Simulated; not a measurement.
# V2Cl2O2, RPBE with spin-orbit coupling: a self-consistent calculation at fixed positions

Program: an electronic-structure code (development build), plane waves with its own PAW datasets. The cell is strained, with displaced atoms. It was generated, and needn't be a real material.

## Input

Lengths are in Å, energies in eV and positions fractional. Keys for the starting density, mixing and convergence are left out.

```yaml
crystal:
  lattice:
    - [3.681676, 0.010956, -0.002253]
    - [0.009565, 3.230513, -0.005173]
    - [-0.004714, -0.012399, 7.760289]
  atoms:
    - { symbol: V, position: [0.995535, 0.479195, 0.12403], spin: 2, spin_axis: [1.0, 0.00298, -0.00061] }
    - { symbol: V, position: [0.51869, 0.026022, 0.878828], spin: 2, spin_axis: [1.0, 0.00298, -0.00061] }
    - { symbol: Cl, position: [0.013821, 0.914646, 0.328653] }
    - { symbol: Cl, position: [0.522364, 0.504308, 0.66927] }
    - { symbol: O, position: [0.021156, 0.002769, 0.94096] }
    - { symbol: O, position: [0.450165, 0.527809, 0.046308] }
kpoints:
  mp_grid: { grid: [5, 6, 3], shift: [0.0, 0.0, 0.5] }
magnetization:
  noncollinear: true
  spin_orbit: true
scf:
  occupations: { method: fermi_dirac }
hamiltonian:
  pseudopotentials: { kind: paw_fr }
  xc: rpbe
basis:
  ecutwfc: 420
```

## Result

- Free energy: -9143.5730 eV per cell, -1523.9288 eV per atom (its zero depends on the PAW datasets)
- Energy extrapolated to zero smearing: -9143.5171 eV per cell
- Valence electrons: 52
- k-points at the start of the run: 90
- Spin: spinor wavefunctions
- Total spin moment of the cell: about (4.0, 0.0, 0.0) μB

Electrons near each atom are the smooth valence density's integral over a sphere (radii in Å: V 1.40, Cl 1.28, O 0.95). The spheres may overlap, only waves up to 11 Å⁻¹ are summed, and the values aren't ionic charges. The spin moments are the program's own, under a smooth weight round each atom that overlaps its neighbours', so an atom can show some of a neighbour's spin and they needn't add up to the total.

| Atom | Electrons | Spin moment (x, y, z), μB |
|---|---|---|
| V 1 | 12.98 | 1.71, 0.00, 0.00 |
| V 2 | 12.92 | 1.66, 0.01, 0.00 |
| Cl 3 | 6.39 | 0.09, 0.00, 0.00 |
| Cl 4 | 6.35 | 0.06, 0.00, 0.00 |
| O 5 | 5.79 | 0.30, 0.00, 0.00 |
| O 6 | 5.81 | 0.32, 0.00, 0.00 |

Long-wave Fourier components of the smooth valence density, as its integral over the cell times exp(-iG·r), in electrons:

| h k l | d, Å | Re | Im |
|---|---|---|---|
| 0 0 1 | 7.760 | 21.9 | 0.26 |
| 0 0 2 | 3.880 | 3.48 | 0.54 |
| 1 0 0 | 3.682 | 0.31 | -0.61 |
| 1 0 -1 | 3.328 | 1.59 | 15.1 |
| 1 0 1 | 3.325 | -1.51 | -17.5 |
| 0 1 0 | 3.231 | -0.53 | 0.30 |
| 0 1 -1 | 2.986 | -1.67 | -10.5 |
| 0 1 1 | 2.979 | 2.26 | 6.54 |
| 1 0 -2 | 2.672 | -0.15 | 3.96 |
| 1 0 2 | 2.669 | -1.11 | -6.96 |
| 0 0 3 | 2.587 | -0.16 | 0.89 |
| 0 1 -2 | 2.487 | 0.44 | -23.2 |
| 0 1 2 | 2.479 | -0.29 | 22.4 |
| 1 1 0 | 2.435 | -1.59 | 1.51 |

This state isn't known to be the ground state.
